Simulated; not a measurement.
# B2Rh3FSi, PBE: a self-consistent calculation at fixed positions

Program: an electronic-structure code (development build), plane waves with its own PAW datasets. The cell is a crystal's, with a point defect. It was generated, and needn't be a real material.

## Input

Lengths are in Å, energies in eV and positions fractional. Keys for the starting density, mixing and convergence are left out.

```yaml
crystal:
  lattice:
    - [2.764247, 4.795885, -0.001144]
    - [-2.752998, 4.789391, -0.017152]
    - [0.008585, -0.005665, 2.989987]
  atoms:
    - { symbol: B, position: [0.306767, 0.311866, 0.986591] }
    - { symbol: B, position: [0.635904, 0.698612, 0.000258] }
    - { symbol: Rh, position: [0.472203, 0.497303, 0.455078] }
    - { symbol: Rh, position: [0.485501, 0.996239, 0.447413] }
    - { symbol: Rh, position: [0.01123, 0.467668, 0.448978] }
    - { symbol: F, position: [0.987411, 0.965046, 0.997413] }
    - { symbol: Si, position: [0.008509, 0.9524, 0.456406] }
kpoints:
  mp_grid: { grid: [4, 4, 6], shift: [0.0, 0.5, 0.5] }
magnetization:
  spin_polarized: false
scf:
  occupations: { method: fermi_dirac }
  lower_state_search: "off"
hamiltonian:
  pseudopotentials: { kind: paw }
  xc: pbe
basis:
  ecutwfc: 420
```

## Result

- Free energy: -20962.2193 eV per cell, -2994.6028 eV per atom (its zero depends on the PAW datasets)
- Energy extrapolated to zero smearing: -20962.1972 eV per cell
- Valence electrons: 68
- k-points at the start of the run: 48
- Spin: not polarised

Electrons near each atom are the smooth valence density's integral over a sphere (radii in Å: B 1.15, Rh 1.40, F 0.96, Si 1.40). The spheres may overlap, only waves up to 11 Å⁻¹ are summed, and the values aren't ionic charges.

| Atom | Electrons |
|---|---|
| B 1 | 3.27 |
| B 2 | 3.01 |
| Rh 3 | 16.51 |
| Rh 4 | 16.84 |
| Rh 5 | 16.68 |
| F 6 | 7.12 |
| Si 7 | 7.23 |

Long-wave Fourier components of the smooth valence density, as its integral over the cell times exp(-iG·r), in electrons:

| h k l | d, Å | Re | Im |
|---|---|---|---|
| 1 1 0 | 4.793 | -8.49 | 1.23 |
| 1 0 0 | 4.787 | -7.40 | -4.77 |
| 0 1 0 | 4.777 | -6.95 | -0.64 |
| 0 0 1 | 2.990 | -23.4 | -9.99 |
| 2 1 0 | 2.768 | -1.92 | 0.62 |
| 1 2 0 | 2.762 | -3.05 | 2.98 |
| 1 -1 0 | 2.759 | -1.83 | 3.15 |
| 0 1 -1 | 2.542 | 12.5 | 0.27 |
| 1 1 -1 | 2.541 | 11.7 | -1.59 |
| 1 0 1 | 2.539 | 11.0 | 5.65 |
| 1 1 1 | 2.532 | 11.1 | 4.75 |
| 1 0 -1 | 2.532 | 12.7 | 0.71 |
| 0 1 1 | 2.527 | 11.7 | 4.77 |
| 2 2 0 | 2.396 | 28.2 | 9.98 |

This state isn't known to be the ground state.
